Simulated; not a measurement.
# Sn2Mn2Pd4, r2SCAN: a self-consistent calculation at fixed positions

Program: an electronic-structure code (development build), plane waves with its own PAW datasets. The cell is strained, with displaced atoms. It was generated, and needn't be a real material.

## Input

Lengths are in Å, energies in eV and positions fractional. Keys for the starting density, mixing and convergence are left out.

```yaml
crystal:
  lattice:
    - [-3.005761, -0.051631, 3.126397]
    - [3.252973, -0.003793, 3.373609]
    - [0.047838, 6.592182, -0.055423]
  atoms:
    - { symbol: Sn, position: [0.006939, 0.006954, 0.497285] }
    - { symbol: Sn, position: [0.487752, 0.493595, 0.990835] }
    - { symbol: Mn, position: [0.989828, 0.996422, 0.998223] }
    - { symbol: Mn, position: [0.526039, 0.493493, 0.512789] }
    - { symbol: Pd, position: [0.008014, 0.499496, 0.252341] }
    - { symbol: Pd, position: [0.486834, 0.011167, 0.742774] }
    - { symbol: Pd, position: [0.994127, 0.493318, 0.745799] }
    - { symbol: Pd, position: [0.503692, 0.005917, 0.242373] }
kpoints:
  mp_grid: { grid: [4, 4, 3], shift: [0.5, 0.5, 0.5] }
magnetization:
  spin_polarized: false
scf:
  occupations: { method: fermi_dirac }
  lower_state_search: "off"
hamiltonian:
  pseudopotentials: { kind: paw }
  xc: r2scan
basis:
  ecutwfc: 500
```

## Result

- Free energy: -47825.8028 eV per cell, -5978.2254 eV per atom (its zero depends on the PAW datasets)
- Energy extrapolated to zero smearing: -47825.5627 eV per cell
- Valence electrons: 130
- k-points at the start of the run: 24
- Spin: not polarised

Electrons near each atom are the smooth valence density's integral over a sphere (radii in Å: Sn 1.40, Mn 1.40, Pd 1.40). The spheres may overlap, only waves up to 11 Å⁻¹ are summed, and the values aren't ionic charges.

| Atom | Electrons |
|---|---|
| Sn 1 | 12.32 |
| Sn 2 | 12.31 |
| Mn 3 | 14.18 |
| Mn 4 | 14.23 |
| Pd 5 | 17.33 |
| Pd 6 | 17.40 |
| Pd 7 | 17.41 |
| Pd 8 | 17.34 |

Long-wave Fourier components of the smooth valence density, as the integral over the cell of the density times exp(-iG·r), in electrons:

| h k l | d, Å | Re | Im |
|---|---|---|---|
| 0 0 1 | 6.591 | -0.60 | 1.74 |
| 0 1 0 | 4.683 | -0.03 | -3.43 |
| 1 0 0 | 4.333 | 0.18 | 0.49 |
| 0 1 -1 | 3.819 | 3.65 | 2.36 |
| 0 1 1 | 3.816 | 5.72 | -0.72 |
| 1 0 -1 | 3.659 | 3.33 | 0.06 |
| 1 0 1 | 3.583 | 3.64 | -2.82 |
| 0 0 2 | 3.295 | -10.6 | -2.86 |
| 1 1 0 | 3.242 | -10.6 | 0.07 |
| 1 -1 0 | 3.122 | -10.2 | -2.74 |
| 1 1 -1 | 2.930 | -1.84 | 2.55 |
| 1 1 1 | 2.889 | 2.76 | 5.03 |
| 1 -1 -1 | 2.839 | -1.60 | 1.47 |
| 1 -1 1 | 2.804 | 2.86 | 4.11 |

This state isn't known to be the ground state. Spin polarisation was switched off, and a magnetic state may lie much lower.
